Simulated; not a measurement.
# TlCs2F6Bi, PBE: a self-consistent calculation at fixed positions

Program: an electronic-structure code (development build), plane waves with its own PAW datasets. The cell is disordered. It was generated, and needn't be a real material.

## Input

Lengths are in Å, energies in eV and positions fractional. Keys for the starting density, mixing and convergence are left out.

```yaml
crystal:
  lattice:
    - [6.069076, -0.405871, 0.44129]
    - [-0.995003, 6.361498, -0.597424]
    - [0.392564, 0.100084, 6.713624]
  atoms:
    - { symbol: Tl, position: [0.800964, 0.472885, 0.430446] }
    - { symbol: Cs, position: [0.232726, 0.141075, 0.383286] }
    - { symbol: Cs, position: [0.853136, 0.814641, 0.898394] }
    - { symbol: F, position: [0.171957, 0.565179, 0.24112] }
    - { symbol: F, position: [0.526617, 0.604589, 0.260823] }
    - { symbol: F, position: [0.374303, 0.774516, 0.109962] }
    - { symbol: F, position: [0.458369, 0.642662, 0.597992] }
    - { symbol: F, position: [0.547711, 0.371406, 0.792708] }
    - { symbol: F, position: [0.7279, 0.149817, 0.622874] }
    - { symbol: Bi, position: [0.147765, 0.378428, 0.9047] }
kpoints:
  mp_grid: { grid: [3, 3, 3], shift: [0.5, 0.0, 0.0] }
magnetization:
  spin_polarized: false
scf:
  occupations: { method: fermi_dirac }
  lower_state_search: "off"
hamiltonian:
  pseudopotentials: { kind: paw }
  xc: pbe
basis:
  ecutwfc: 420
```

## Result

- Free energy: -40027.7545 eV per cell, -4002.7754 eV per atom (its zero depends on the PAW datasets)
- Energy extrapolated to zero smearing: -40027.6322 eV per cell
- Valence electrons: 88
- k-points at the start of the run: 14
- Spin: not polarised

Electrons near each atom are the smooth valence density's integral over a sphere (radii in Å: Tl 1.40, Cs 1.40, F 0.96, Bi 1.40). The spheres may overlap, only waves up to 11 Å⁻¹ are summed, and the values aren't ionic charges.

| Atom | Electrons |
|---|---|
| Tl 1 | 11.13 |
| Cs 2 | 6.68 |
| Cs 3 | 6.68 |
| F 4 | 6.60 |
| F 5 | 6.56 |
| F 6 | 6.57 |
| F 7 | 6.56 |
| F 8 | 6.58 |
| F 9 | 6.60 |
| Bi 10 | 12.47 |

Long-wave Fourier components of the smooth valence density, as its integral over the cell times exp(-iG·r), in electrons:

| h k l | d, Å | Re | Im |
|---|---|---|---|
| 0 0 1 | 6.658 | -2.74 | -0.56 |
| 0 1 0 | 6.289 | -28.1 | -0.97 |
| 1 0 0 | 5.904 | -6.96 | -3.43 |
| 1 -1 0 | 4.862 | 2.02 | 12.2 |
| 0 1 -1 | 4.714 | -12.0 | 0.68 |
| 1 0 1 | 4.688 | -4.14 | -14.7 |
| 0 1 1 | 4.442 | 14.9 | 10.3 |
| 1 -1 1 | 4.216 | 2.72 | 16.3 |
| 1 0 -1 | 4.188 | 15.5 | -14.0 |
| 1 1 0 | 3.903 | 5.62 | -6.13 |
| 1 -1 -1 | 3.690 | 4.07 | 4.73 |
| 1 1 1 | 3.424 | -21.9 | 11.8 |
| 0 0 2 | 3.329 | -3.66 | 7.28 |
| 1 1 -1 | 3.313 | 4.03 | 8.63 |

This state isn't known to be the ground state.
